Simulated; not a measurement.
# Mo2O8Cl2Fe2, PBE: a self-consistent calculation at fixed positions

Program: an electronic-structure code (development build), plane waves with its own PAW datasets. The cell is a slab in vacuum. It was generated, and needn't be a real material.

## Input

Lengths are in Å, energies in eV and positions fractional. Keys for the starting density, mixing and convergence are left out.

```yaml
crystal:
  lattice:
    - [6.627032, 0.0, 0.0]
    - [-0.110457, 6.68271, 0.0]
    - [0.0, 0.0, 21.18474879]
  atoms:
    - { symbol: Mo, position: [0.748331, 0.254926, 0.40123204] }
    - { symbol: Mo, position: [0.240336, 0.76284, 0.40423333] }
    - { symbol: O, position: [0.245109, 0.94363, 0.45807405] }
    - { symbol: O, position: [0.521651, 0.237679, 0.45398038] }
    - { symbol: O, position: [0.268559, 0.530629, 0.45142215] }
    - { symbol: O, position: [0.955329, 0.240514, 0.4577235] }
    - { symbol: O, position: [0.758088, 0.049075, 0.59854473] }
    - { symbol: O, position: [0.045131, 0.736664, 0.5930336] }
    - { symbol: O, position: [0.753318, 0.46177, 0.59419897] }
    - { symbol: O, position: [0.455643, 0.748873, 0.59876796] }
    - { symbol: Cl, position: [0.256535, 0.26024, 0.57838364] }
    - { symbol: Cl, position: [0.764269, 0.753354, 0.47612592] }
    - { symbol: Fe, position: [0.245596, 0.24843, 0.47090337] }
    - { symbol: Fe, position: [0.761782, 0.741751, 0.58275147] }
kpoints:
  mp_grid: { grid: [3, 3, 1], shift: [0.0, 0.5, 0.0] }
magnetization:
  spin_polarized: false
scf:
  occupations: { method: fermi_dirac }
  lower_state_search: "off"
hamiltonian:
  pseudopotentials: { kind: paw }
  xc: pbe
efield:
  axis: 3
  dipole_correction: true
  amplitude: -0.275
basis:
  ecutwfc: 420
```

## Result

- Free energy: -25547.5097 eV per cell, -1824.8221 eV per atom (its zero depends on the PAW datasets)
- Energy extrapolated to zero smearing: -25547.0566 eV per cell
- Valence electrons: 122
- k-points at the start of the run: 5
- Spin: not polarised

Electrons near each atom are the smooth valence density's integral over a sphere (radii in Å: Mo 1.40, O 0.95, Cl 1.28, Fe 1.40). The spheres may overlap, only waves up to 11 Å⁻¹ are summed, and the values aren't ionic charges.

| Atom | Electrons |
|---|---|
| Mo 1 | 12.83 |
| Mo 2 | 13.36 |
| O 3 | 5.76 |
| O 4 | 5.60 |
| O 5 | 5.60 |
| O 6 | 5.61 |
| O 7 | 5.20 |
| O 8 | 5.26 |
| O 9 | 5.26 |
| O 10 | 5.20 |
| Cl 11 | 6.01 |
| Cl 12 | 6.10 |
| Fe 13 | 16.07 |
| Fe 14 | 15.91 |

Long-wave Fourier components of the smooth valence density, as its integral over the cell times exp(-iG·r), in electrons:

| h k l | d, Å | Re | Im |
|---|---|---|---|
| 0 0 1 | 21.185 | -107 | -1.28 |
| 0 0 2 | 10.592 | 69.5 | 3.57 |
| 0 0 3 | 7.062 | -22.6 | -7.95 |
| 0 1 0 | 6.683 | -0.34 | -0.03 |
| 1 0 0 | 6.626 | 2.07 | -0.72 |
| 0 1 1 | 6.373 | -12.8 | 0.98 |
| 0 1 -1 | 6.373 | 13.3 | 3.15 |
| 1 0 1 | 6.324 | -14.8 | 3.28 |
| 1 0 -1 | 6.324 | 10.9 | 2.67 |
| 0 1 2 | 5.652 | 22.4 | -5.43 |
| 0 1 -2 | 5.652 | -22.5 | -9.22 |
| 1 0 2 | 5.617 | 24.1 | -9.38 |
| 1 0 -2 | 5.617 | -21.0 | -7.99 |
| 0 0 4 | 5.296 | -17.5 | 14.9 |

This state isn't known to be the ground state.
